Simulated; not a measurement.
# Cl6HfTe4, a composed functional: a self-consistent calculation at fixed positions

Program: an electronic-structure code (development build), plane waves with its own PAW datasets. The cell is disordered. It was generated, and needn't be a real material.

## Input

Lengths are in Å, energies in eV and positions fractional. Keys for the starting density, mixing and convergence are left out.

```yaml
crystal:
  lattice:
    - [7.461447, -0.863128, -1.585499]
    - [-0.818058, 7.363323, -0.24049]
    - [-0.238942, -1.106138, 7.189977]
  atoms:
    - { symbol: Cl, position: [0.247837, 0.242843, 0.873664] }
    - { symbol: Cl, position: [0.951557, 0.531237, 0.309349] }
    - { symbol: Hf, position: [0.620202, 0.658392, 0.973458] }
    - { symbol: Cl, position: [0.917375, 0.114345, 0.00762] }
    - { symbol: Cl, position: [0.260593, 0.430536, 0.550931] }
    - { symbol: Cl, position: [0.559165, 0.658113, 0.432598] }
    - { symbol: Cl, position: [0.036662, 0.838884, 0.744036] }
    - { symbol: Te, position: [0.896849, 0.392898, 0.711188] }
    - { symbol: Te, position: [0.523871, 0.032352, 0.707067] }
    - { symbol: Te, position: [0.115115, 0.978507, 0.366998] }
    - { symbol: Te, position: [0.570694, 0.208685, 0.219027] }
kpoints:
  mp_grid: { grid: [3, 3, 3], shift: [0.5, 0.0, 0.0] }
magnetization:
  spin_polarized: false
scf:
  occupations: { method: fermi_dirac, width: 0.0775 }
  lower_state_search: "off"
hamiltonian:
  pseudopotentials: { kind: paw }
  xc: { exchange: { slater: 0.21, b88: 0.79 }, correlation: lyp }
basis:
  ecutwfc: 420
```

## Result

- Free energy: -49891.3624 eV per cell, -4535.5784 eV per atom (its zero depends on the PAW datasets)
- Energy extrapolated to zero smearing: -49891.2415 eV per cell
- Valence electrons: 132
- k-points at the start of the run: 14
- Spin: not polarised

Electrons near each atom are the smooth valence density's integral over a sphere (radii in Å: Cl 1.28, Hf 1.40, Te 1.40). The spheres may overlap, only waves up to 11 Å⁻¹ are summed, and the values aren't ionic charges.

| Atom | Electrons |
|---|---|
| Cl 1 | 6.03 |
| Cl 2 | 6.01 |
| Hf 3 | 23.30 |
| Cl 4 | 6.03 |
| Cl 5 | 6.03 |
| Cl 6 | 6.01 |
| Cl 7 | 6.02 |
| Te 8 | 13.70 |
| Te 9 | 13.74 |
| Te 10 | 13.70 |
| Te 11 | 13.74 |

Long-wave Fourier components of the smooth valence density, as its integral over the cell times exp(-iG·r), in electrons:

| h k l | d, Å | Re | Im |
|---|---|---|---|
| 1 0 0 | 7.229 | -10.7 | 16.9 |
| 0 1 0 | 7.037 | 0.80 | -4.98 |
| 0 0 1 | 6.900 | 5.60 | 10.7 |
| 1 -1 0 | 5.870 | 7.16 | -10.0 |
| 1 0 -1 | 5.830 | -12.7 | 19.8 |
| 0 1 -1 | 5.640 | -5.74 | 11.5 |
| 1 -1 -1 | 4.514 | 33.4 | 17.7 |
| 1 1 0 | 4.489 | -8.18 | -21.2 |
| 1 1 -1 | 4.465 | -12.1 | 7.73 |
| 1 0 1 | 4.434 | -18.2 | 21.1 |
| 0 1 1 | 4.430 | -7.71 | 2.41 |
| 1 -1 1 | 4.428 | 6.29 | -1.55 |
| 2 0 -1 | 3.625 | 13.7 | -9.95 |
| 2 -1 0 | 3.624 | -8.84 | -15.2 |

This state isn't known to be the ground state.
